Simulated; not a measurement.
# Mn2In4S8, a composed functional: a self-consistent calculation at fixed positions

Program: an electronic-structure code (development build), plane waves with its own PAW datasets. The cell is a slab in vacuum. It was generated, and needn't be a real material.

## Input

Lengths are in Å, energies in eV and positions fractional. Keys for the starting density, mixing and convergence are left out.

```yaml
crystal:
  lattice:
    - [7.894704, 0.0, 0.0]
    - [3.694733, -6.632821, 0.0]
    - [0.0, 0.0, 22.02970358]
  atoms:
    - { symbol: Mn, position: [0.173204, 0.121139, 0.49609335] }
    - { symbol: Mn, position: [0.498669, 0.467945, 0.56614063] }
    - { symbol: In, position: [0.674784, 0.671266, 0.38584269] }
    - { symbol: In, position: [0.830935, 0.837101, 0.52327946] }
    - { symbol: In, position: [0.142222, 0.679243, 0.38651247] }
    - { symbol: In, position: [0.68863, 0.135207, 0.38797105] }
    - { symbol: S, position: [0.67357, 0.643384, 0.61349656] }
    - { symbol: S, position: [0.135888, 0.13955, 0.61415731] }
    - { symbol: S, position: [0.139714, 0.644083, 0.60655824] }
    - { symbol: S, position: [0.971396, 0.535635, 0.45834666] }
    - { symbol: S, position: [0.49672, 0.497218, 0.46141321] }
    - { symbol: S, position: [0.990824, 0.974407, 0.46003917] }
    - { symbol: S, position: [0.667116, 0.120965, 0.60820725] }
    - { symbol: S, position: [0.525209, 0.979794, 0.46815865] }
kpoints:
  mp_grid: { grid: [3, 3, 1], shift: [0.0, 0.0, 0.0] }
magnetization:
  spin_polarized: false
scf:
  occupations: { method: fermi_dirac }
  lower_state_search: "off"
hamiltonian:
  pseudopotentials: { kind: paw }
  xc: { exchange: rpbe, correlation: pbe }
efield:
  axis: 3
  dipole_correction: true
basis:
  ecutwfc: 420
```

## Result

- Free energy: -37471.2775 eV per cell, -2676.5198 eV per atom (its zero depends on the PAW datasets)
- Energy extrapolated to zero smearing: -37470.9565 eV per cell
- Valence electrons: 130
- k-points at the start of the run: 5
- Spin: not polarised

Electrons near each atom are the smooth valence density's integral over a sphere (radii in Å: Mn 1.40, In 1.40, S 1.32). The spheres may overlap, only waves up to 11 Å⁻¹ are summed, and the values aren't ionic charges.

| Atom | Electrons |
|---|---|
| Mn 1 | 13.92 |
| Mn 2 | 13.99 |
| In 3 | 11.34 |
| In 4 | 11.50 |
| In 5 | 11.37 |
| In 6 | 11.32 |
| S 7 | 4.92 |
| S 8 | 4.81 |
| S 9 | 4.94 |
| S 10 | 5.33 |
| S 11 | 5.20 |
| S 12 | 5.46 |
| S 13 | 5.02 |
| S 14 | 5.33 |

Long-wave Fourier components of the smooth valence density, as its integral over the cell times exp(-iG·r), in electrons:

| h k l | d, Å | Re | Im |
|---|---|---|---|
| 0 0 1 | 22.030 | -111 | -7.95 |
| 0 0 2 | 11.015 | 65.4 | 11.1 |
| 0 0 3 | 7.343 | -15.6 | -7.88 |
| 1 0 0 | 6.897 | -2.53 | 12.6 |
| 1 1 0 | 6.670 | 6.88 | 12.5 |
| 0 1 0 | 6.633 | 0.16 | 12.3 |
| 1 0 1 | 6.582 | 6.96 | -11.7 |
| 1 0 -1 | 6.582 | -4.31 | -6.62 |
| 1 1 1 | 6.384 | -0.39 | -7.73 |
| 1 1 -1 | 6.384 | -9.84 | -11.3 |
| 0 1 1 | 6.351 | 5.61 | -11.3 |
| 0 1 -1 | 6.351 | -9.31 | -7.01 |
| 1 0 2 | 5.846 | -5.80 | 6.06 |
| 1 0 -2 | 5.846 | 9.60 | -4.59 |

This state isn't known to be the ground state.
